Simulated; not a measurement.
# Tl2Co2F8, PBE +U: a self-consistent calculation at fixed positions

Program: an electronic-structure code (development build), plane waves with its own PAW datasets. The cell is a known structure type with other elements put in, at an estimated volume. It was generated, and needn't be a real material.

## Input

Lengths are in Å, energies in eV and positions fractional. Keys for the starting density, mixing and convergence are left out.

```yaml
crystal:
  lattice:
    - [3.66298679, 3.66298679, 0.0]
    - [3.66298679, -3.66298679, 0.0]
    - [0.0, 0.0, 6.44534352]
  atoms:
    - { symbol: Tl, position: [0.0, 0.5, 0.5] }
    - { symbol: Tl, position: [0.5, 0.0, 0.5] }
    - { symbol: Co, position: [0.0, 0.0, 0.0] }
    - { symbol: Co, position: [0.5, 0.5, 0.0] }
    - { symbol: F, position: [0.25, 0.25, 0.0] }
    - { symbol: F, position: [0.75, 0.75, 0.0] }
    - { symbol: F, position: [0.25, 0.75, 0.0] }
    - { symbol: F, position: [0.75, 0.25, 0.0] }
    - { symbol: F, position: [0.0, 0.0, 0.2728] }
    - { symbol: F, position: [0.5, 0.5, 0.2728] }
    - { symbol: F, position: [0.0, 0.0, 0.7272] }
    - { symbol: F, position: [0.5, 0.5, 0.7272] }
kpoints:
  mp_grid: { grid: [4, 4, 3], shift: [0.5, 0.5, 0.0] }
magnetization:
  spin_polarized: true
scf:
  occupations: { method: methfessel_paxton, width: 0.0507 }
hamiltonian:
  pseudopotentials: { kind: paw }
  xc: pbe
  hubbard:
    projectors: all-electron-ortho-atomic
    sites:
      - { species: Co, l: d, u_eff: 6.25 }
      - { species: F, l: p, u_eff: 0.0 }
    v: [{ species: [Co, F], l: [d, p], v: 0.68, r_cut: 2.11 }]
basis:
  ecutwfc: 420
```

## Result

- Free energy: -39601.7150 eV per cell, -3300.1429 eV per atom (its zero depends on the PAW datasets)
- Energy extrapolated to zero smearing: -39601.7150 eV per cell
- Valence electrons: 116
- k-points at the start of the run: 24 (the crystal's symmetry wasn't imposed)
- Spin: collinear, with every site's spin moment under 0.01 μB

Electrons near each atom are the smooth valence density's integral over a sphere (radii in Å: Tl 1.40, Co 1.39, F 0.96). The spheres may overlap, only waves up to 11 Å⁻¹ are summed, and the values aren't ionic charges.

| Atom | Electrons |
|---|---|
| Tl 1 | 11.09 |
| Tl 2 | 11.09 |
| Co 3 | 18.58 |
| Co 4 | 18.58 |
| F 5 | 6.79 |
| F 6 | 6.79 |
| F 7 | 6.78 |
| F 8 | 6.78 |
| F 9 | 6.74 |
| F 10 | 6.74 |
| F 11 | 6.74 |
| F 12 | 6.74 |

Long-wave Fourier components of the smooth valence density, as its integral over the cell times exp(-iG·r), in electrons:

| h k l | d, Å | Re | Im |
|---|---|---|---|
| 0 0 1 | 6.445 | 32.0 | 0.00 |
| 1 1 0 | 3.663 | 34.2 | 0.00 |
| 1 -1 0 | 3.663 | 34.2 | 0.00 |
| 0 0 2 | 3.223 | 40.9 | 0.00 |
| 1 1 1 | 3.185 | 36.7 | 0.00 |
| 1 1 -1 | 3.185 | 36.6 | 0.00 |
| 1 -1 1 | 3.185 | 36.7 | 0.00 |
| 1 -1 -1 | 3.185 | 36.7 | 0.00 |
| 0 2 0 | 2.590 | 34.4 | 0.00 |
| 2 0 0 | 2.590 | 34.4 | 0.00 |
| 1 1 2 | 2.420 | -7.26 | 0.00 |
| 1 1 -2 | 2.420 | -7.26 | 0.00 |
| 1 -1 2 | 2.420 | -7.26 | 0.00 |
| 1 -1 -2 | 2.420 | -7.26 | 0.00 |

This state isn't known to be the ground state.
